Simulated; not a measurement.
# Ru2Si2Gd2, r2SCAN: a self-consistent calculation at fixed positions

Program: an electronic-structure code (development build), plane waves with its own PAW datasets. The cell matches entry 1536480 of the Crystallography Open Database, at 0.981 times its volume per atom.

## Input

Lengths are in Å, energies in eV and positions fractional. Keys for the starting density, mixing and convergence are left out.

```yaml
crystal:
  lattice:
    - [4.146599, 0.0, 0.0]
    - [0.0, 4.146599, 0.0]
    - [0.0, 0.0, 6.544333]
  atoms:
    - { symbol: Ru, position: [0.75, 0.25, 0.0] }
    - { symbol: Ru, position: [0.25, 0.75, 0.0] }
    - { symbol: Si, position: [0.25, 0.25, 0.175] }
    - { symbol: Si, position: [0.75, 0.75, 0.825] }
    - { symbol: Gd, position: [0.25, 0.25, 0.679] }
    - { symbol: Gd, position: [0.75, 0.75, 0.321] }
kpoints:
  mp_grid: { grid: [4, 4, 3], shift: [0.5, 0.5, 0.0] }
magnetization:
  spin_polarized: false
scf:
  occupations: { method: fermi_dirac, width: 0.0849 }
  lower_state_search: standard
hamiltonian:
  pseudopotentials: { kind: paw }
  xc: r2scan
basis:
  ecutwfc: 500
```

## Result

- Free energy: -31740.8278 eV per cell, -5290.1380 eV per atom (its zero depends on the PAW datasets)
- Energy extrapolated to zero smearing: -31740.7344 eV per cell
- Valence electrons: 76
- k-points at the start of the run: 24 (the crystal's symmetry wasn't imposed)
- Spin: not polarised

Electrons near each atom are the smooth valence density's integral over a sphere (radii in Å: Ru 1.40, Si 1.40, Gd 1.40). The spheres may overlap, only waves up to 11 Å⁻¹ are summed, and the values aren't ionic charges.

| Atom | Electrons |
|---|---|
| Ru 1 | 15.66 |
| Ru 2 | 15.66 |
| Si 3 | 4.01 |
| Si 4 | 4.01 |
| Gd 5 | 15.94 |
| Gd 6 | 15.94 |

Long-wave Fourier components of the smooth valence density, as its integral over the cell times exp(-iG·r), in electrons:

| h k l | d, Å | Re | Im |
|---|---|---|---|
| 0 0 1 | 6.544 | 18.0 | 0.00 |
| 0 1 1 | 3.503 | 18.5 | 0.00 |
| 0 1 -1 | 3.503 | -18.5 | 0.00 |
| 1 0 1 | 3.503 | 18.5 | 0.00 |
| 1 0 -1 | 3.503 | -18.5 | 0.00 |
| 0 0 2 | 3.272 | 4.85 | 0.00 |
| 1 1 0 | 2.932 | -3.78 | 0.00 |
| 1 -1 0 | 2.932 | 3.80 | 0.00 |
| 1 1 1 | 2.676 | 24.9 | 0.00 |
| 1 1 -1 | 2.676 | 24.9 | 0.00 |
| 1 -1 1 | 2.676 | -24.9 | 0.00 |
| 1 -1 -1 | 2.676 | -24.9 | 0.00 |
| 0 1 2 | 2.569 | -15.1 | 0.00 |
| 0 1 -2 | 2.569 | 15.1 | 0.00 |

This state isn't known to be the ground state.
